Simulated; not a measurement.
# O8B4Br2La2, a composed functional: a self-consistent calculation at fixed positions

Program: an electronic-structure code (development build), plane waves with its own PAW datasets. The cell is a known structure type with other elements put in, at an estimated volume. It was generated, and needn't be a real material.

## Input

Lengths are in Å, energies in eV and positions fractional. Keys for the starting density, mixing and convergence are left out.

```yaml
crystal:
  lattice:
    - [4.28146, 0.0, 0.0]
    - [2.056419, 6.370228, 0.0]
    - [0.11015, 1.163572, 8.199917]
  atoms:
    - { symbol: O, position: [0.5232, 0.6249, 0.1813] }
    - { symbol: O, position: [0.4768, 0.3751, 0.8187] }
    - { symbol: B, position: [0.4369, 0.4376, 0.1923] }
    - { symbol: B, position: [0.5631, 0.5624, 0.8077] }
    - { symbol: O, position: [0.6348, 0.2359, 0.2072] }
    - { symbol: O, position: [0.3652, 0.7641, 0.7928] }
    - { symbol: B, position: [0.8375, 0.6491, 0.1466] }
    - { symbol: B, position: [0.1625, 0.3509, 0.8534] }
    - { symbol: O, position: [0.1009, 0.464, 0.1761] }
    - { symbol: O, position: [0.8991, 0.536, 0.8239] }
    - { symbol: O, position: [0.8383, 0.8465, 0.081] }
    - { symbol: O, position: [0.1617, 0.1535, 0.919] }
    - { symbol: Br, position: [0.853, 0.79676, 0.45737] }
    - { symbol: Br, position: [0.147, 0.20324, 0.54263] }
    - { symbol: La, position: [0.21524, 0.03111, 0.22261] }
    - { symbol: La, position: [0.78476, 0.96889, 0.77739] }
kpoints:
  mp_grid: { grid: [5, 3, 3], shift: [0.0, 0.5, 0.5] }
magnetization:
  spin_polarized: false
scf:
  occupations: { method: fermi_dirac }
  lower_state_search: "off"
hamiltonian:
  pseudopotentials: { kind: paw }
  xc: { exchange: b88, correlation: lda }
basis:
  ecutwfc: 420
```

## Result

- Free energy: -23625.2329 eV per cell, -1476.5771 eV per atom (its zero depends on the PAW datasets)
- Energy extrapolated to zero smearing: -23625.2329 eV per cell
- Valence electrons: 96
- k-points at the start of the run: 23
- Spin: not polarised

Electrons near each atom are the smooth valence density's integral over a sphere (radii in Å: O 0.95, B 1.15, Br 1.40, La 1.40). The spheres may overlap, only waves up to 11 Å⁻¹ are summed, and the values aren't ionic charges.

| Atom | Electrons |
|---|---|
| O 1 | 6.03 |
| O 2 | 6.03 |
| B 3 | 5.22 |
| B 4 | 5.22 |
| O 5 | 5.92 |
| O 6 | 5.92 |
| B 7 | 5.12 |
| B 8 | 5.12 |
| O 9 | 6.06 |
| O 10 | 6.06 |
| O 11 | 5.91 |
| O 12 | 5.91 |
| Br 13 | 6.22 |
| Br 14 | 6.22 |
| La 15 | 8.10 |
| La 16 | 8.10 |

Long-wave Fourier components of the smooth valence density, as its integral over the cell times exp(-iG·r), in electrons:

| h k l | d, Å | Re | Im |
|---|---|---|---|
| 0 0 1 | 8.200 | 19.3 | 0.00 |
| 0 1 0 | 6.307 | 1.14 | 0.00 |
| 0 1 1 | 5.378 | -6.01 | 0.00 |
| 0 1 -1 | 4.691 | -4.85 | 0.00 |
| 0 0 2 | 4.100 | -23.6 | 0.00 |
| 1 0 0 | 4.072 | 3.28 | 0.00 |
| 1 1 0 | 4.035 | -6.11 | 0.00 |
| 1 1 1 | 3.709 | 1.04 | 0.00 |
| 1 0 -1 | 3.693 | -1.86 | 0.00 |
| 0 1 2 | 3.682 | 9.92 | 0.00 |
| 1 0 1 | 3.603 | -1.78 | 0.00 |
| 1 1 -1 | 3.538 | -0.94 | 0.00 |
| 0 1 -2 | 3.236 | 4.81 | 0.00 |
| 0 2 0 | 3.154 | -0.56 | 0.00 |

This state isn't known to be the ground state.
